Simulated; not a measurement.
# ErCo2Si2, PBE: a self-consistent calculation at fixed positions

Program: an electronic-structure code (development build), plane waves with its own PAW datasets. The cell matches entry 2207083 of the Crystallography Open Database, at 1.002 times its volume per atom.

## Input

Lengths are in Å, energies in eV and positions fractional. Keys for the starting density, mixing and convergence are left out.

```yaml
crystal:
  lattice:
    - [-1.93856944, 1.93856944, 4.85593129]
    - [1.93856944, -1.93856944, 4.85593129]
    - [1.93856944, 1.93856944, -4.85593129]
  atoms:
    - { symbol: Er, position: [0.0, 0.0, 0.0], spin: 3.0 }
    - { symbol: Co, position: [0.75, 0.25, 0.5], spin: 3.0 }
    - { symbol: Co, position: [0.25, 0.75, 0.5], spin: 3.0 }
    - { symbol: Si, position: [0.3745, 0.3745, 0.0] }
    - { symbol: Si, position: [0.6255, 0.6255, 0.0] }
kpoints:
  mp_grid: { grid: [5, 5, 7], shift: [0.5, 0.5, 0.5] }
magnetization:
  spin_polarized: true
scf:
  occupations: { method: cold, width: 0.026 }
hamiltonian:
  pseudopotentials: { kind: paw }
  xc: pbe
basis:
  ecutwfc: 420
```

## Result

- Free energy: -23614.9810 eV per cell, -4722.9962 eV per atom (its zero depends on the PAW datasets)
- Energy extrapolated to zero smearing: -23614.9809 eV per cell
- Valence electrons: 64
- k-points at the start of the run: 88 (the crystal's symmetry wasn't imposed)
- Spin: collinear
- Total spin moment of the cell: about 2.6 μB

Electrons near each atom are the smooth valence density's integral over a sphere (radii in Å: Er 1.40, Co 1.39, Si 1.40). The spheres may overlap, only waves up to 11 Å⁻¹ are summed, and the values aren't ionic charges. The spin moments are the program's own, from other spheres that don't overlap.

| Atom | Electrons | Spin moment, μB |
|---|---|---|
| Er 1 | 20.00 | 2.66 |
| Co 2 | 17.14 | -0.01 |
| Co 3 | 17.14 | -0.01 |
| Si 4 | 3.86 | 0.00 |
| Si 5 | 3.86 | 0.00 |

Long-wave Fourier components of the smooth valence density, as its integral over the cell times exp(-iG·r), in electrons:

| h k l | d, Å | Re | Im |
|---|---|---|---|
| 1 1 -1 | 4.856 | -11.9 | 0.00 |
| 0 1 0 | 3.601 | 13.7 | 0.00 |
| 0 1 -1 | 3.601 | 13.7 | 0.00 |
| 1 0 0 | 3.601 | 13.7 | 0.00 |
| 1 0 -1 | 3.601 | 13.7 | 0.00 |
| 0 0 1 | 2.742 | -8.87 | 0.00 |
| 1 -1 0 | 2.742 | -8.87 | 0.00 |
| 1 2 -2 | 2.485 | 13.3 | 0.00 |
| 1 2 -1 | 2.485 | 13.3 | 0.00 |
| 2 1 -2 | 2.485 | 13.3 | 0.00 |
| 2 1 -1 | 2.485 | 13.3 | 0.00 |
| 2 2 -2 | 2.428 | 33.4 | 0.00 |
| 0 2 -1 | 2.387 | 34.0 | 0.00 |
| 1 1 0 | 2.387 | 34.0 | 0.00 |

This state isn't known to be the ground state. An open f shell has many self-consistent states, and a run often ends in a higher one.
